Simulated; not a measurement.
# Ge12O24, PBE +U: a self-consistent calculation at fixed positions

Program: an electronic-structure code (development build), plane waves with its own PAW datasets. The cell is a crystal's, with a point defect. It was generated, and needn't be a real material.

## Input

Lengths are in Å, energies in eV and positions fractional. Keys for the starting density, mixing and convergence are left out.

```yaml
crystal:
  lattice:
    - [4.4246517, 4.4246517, 0.0]
    - [-4.4246517, 4.4246517, 0.0]
    - [0.0, 0.0, 8.76081037]
  atoms:
    - { symbol: Ge, position: [0.0, 0.007148185, 0.006078388] }
    - { symbol: Ge, position: [0.0, 0.0, 0.333333333] }
    - { symbol: Ge, position: [0.0, 0.007148185, 0.660588278] }
    - { symbol: Ge, position: [0.5, 0.5, 0.0] }
    - { symbol: Ge, position: [0.5, 0.5, 0.333333333] }
    - { symbol: Ge, position: [0.5, 0.5, 0.666666667] }
    - { symbol: Ge, position: [0.5, 0.0, 0.166666667] }
    - { symbol: Ge, position: [0.5, 0.0, 0.5] }
    - { symbol: Ge, position: [0.5, 0.0, 0.833333333] }
    - { symbol: Ge, position: [0.0, 0.5, 0.166666667] }
    - { symbol: Ge, position: [0.0, 0.5, 0.5] }
    - { symbol: Ge, position: [0.0, 0.48888606, 0.833333333] }
    - { symbol: O, position: [0.304, 0.0, 0.0] }
    - { symbol: O, position: [0.304, 0.0, 0.333333333] }
    - { symbol: O, position: [0.304, 0.0, 0.666666667] }
    - { symbol: O, position: [0.804, 0.5, 0.0] }
    - { symbol: O, position: [0.804, 0.5, 0.333333333] }
    - { symbol: O, position: [0.804, 0.5, 0.666666667] }
    - { symbol: O, position: [0.696, 0.0, 0.0] }
    - { symbol: O, position: [0.696, 0.0, 0.333333333] }
    - { symbol: O, position: [0.696, 0.0, 0.666666667] }
    - { symbol: O, position: [0.196, 0.5, 0.0] }
    - { symbol: O, position: [0.196, 0.5, 0.333333333] }
    - { symbol: O, position: [0.196, 0.5, 0.666666667] }
    - { symbol: O, position: [0.5, 0.696, 0.166666667] }
    - { symbol: O, position: [0.5, 0.696, 0.5] }
    - { symbol: O, position: [0.5, 0.696, 0.833333333] }
    - { symbol: O, position: [0.0, 0.196, 0.166666667] }
    - { symbol: O, position: [0.0, 0.196, 0.5] }
    - { symbol: O, position: [0.0, 0.196, 0.833333333] }
    - { symbol: O, position: [0.5, 0.304, 0.166666667] }
    - { symbol: O, position: [0.5, 0.304, 0.5] }
    - { symbol: O, position: [0.5, 0.304, 0.833333333] }
    - { symbol: O, position: [0.0, 0.804, 0.166666667] }
    - { symbol: O, position: [0.0, 0.804, 0.5] }
    - { symbol: O, position: [0.0, 0.804, 0.833333333], spin: 1.0 }
kpoints:
  mp_grid: { grid: [3, 3, 2], shift: [0.5, 0.5, 0.5] }
magnetization:
  spin_polarized: true
scf:
  occupations: { method: fermi_dirac }
hamiltonian:
  pseudopotentials: { kind: paw }
  xc: pbe
  hubbard:
    projectors: all-electron-ortho-atomic
    sites: [{ species: O, l: p, u_eff: 8.01 }]
basis:
  ecutwfc: 420
total_charge: 1
```

## Result

- Free energy: -65092.7965 eV per cell, -1808.1332 eV per atom (its zero depends on the PAW datasets)
- Energy extrapolated to zero smearing: -65092.7965 eV per cell
- Valence electrons: 311
- k-points at the start of the run: 4
- Spin: collinear

Electrons near each atom are the smooth valence density's integral over a sphere (radii in Å: Ge 1.40, O 0.95). The spheres may overlap, only waves up to 11 Å⁻¹ are summed, and the values aren't ionic charges. The spin moments are the program's own, from other spheres that don't overlap.

| Atom | Electrons | Spin moment, μB |
|---|---|---|
| Ge 1 | 14.17 | 0.00 |
| Ge 2 | 14.12 | 0.00 |
| Ge 3 | 14.17 | 0.00 |
| Ge 4 | 14.13 | 0.00 |
| Ge 5 | 14.12 | 0.00 |
| Ge 6 | 14.13 | 0.00 |
| Ge 7 | 14.12 | 0.00 |
| Ge 8 | 14.12 | 0.00 |
| Ge 9 | 14.13 | 0.00 |
| Ge 10 | 14.13 | 0.00 |
| Ge 11 | 14.13 | 0.00 |
| Ge 12 | 14.17 | 0.00 |
| O 13 | 5.89 | 0.01 |
| O 14 | 5.88 | 0.00 |
| O 15 | 5.89 | 0.01 |
| O 16 | 5.88 | 0.00 |
| O 17 | 5.88 | 0.00 |
| O 18 | 5.88 | 0.00 |
| O 19 | 5.89 | 0.01 |
| O 20 | 5.88 | 0.00 |
| O 21 | 5.89 | 0.01 |
| O 22 | 5.88 | 0.00 |
| O 23 | 5.88 | 0.00 |
| O 24 | 5.88 | 0.00 |
| O 25 | 5.89 | 0.00 |
| O 26 | 5.89 | 0.00 |
| O 27 | 5.89 | 0.00 |
| O 28 | 5.91 | 0.00 |
| O 29 | 5.91 | 0.00 |
| O 30 | 5.90 | 0.00 |
| O 31 | 5.89 | 0.00 |
| O 32 | 5.89 | 0.00 |
| O 33 | 5.89 | 0.00 |
| O 34 | 5.89 | 0.00 |
| O 35 | 5.89 | 0.00 |
| O 36 | 5.56 | 0.81 |

Long-wave Fourier components of the smooth valence density, as its integral over the cell times exp(-iG·r), in electrons:

| h k l | d, Å | Re | Im |
|---|---|---|---|
| 0 0 1 | 8.761 | -0.56 | -0.97 |
| 0 1 0 | 6.257 | -0.12 | -2.17 |
| 1 0 0 | 6.257 | -0.30 | 0.00 |
| 0 1 1 | 5.092 | 0.94 | -1.55 |
| 0 1 -1 | 5.092 | -1.81 | -0.04 |
| 1 0 1 | 5.092 | -0.53 | -0.91 |
| 1 0 -1 | 5.092 | -0.53 | 0.91 |
| 1 1 0 | 4.425 | -0.09 | -2.02 |
| 1 -1 0 | 4.425 | -0.09 | 2.02 |
| 0 0 2 | 4.380 | 0.87 | -1.51 |
| 1 1 1 | 3.950 | 0.86 | -1.42 |
| 1 1 -1 | 3.950 | -1.66 | -0.04 |
| 1 -1 1 | 3.950 | -1.66 | 0.04 |
| 1 -1 -1 | 3.950 | 0.86 | 1.42 |

This state isn't known to be the ground state.
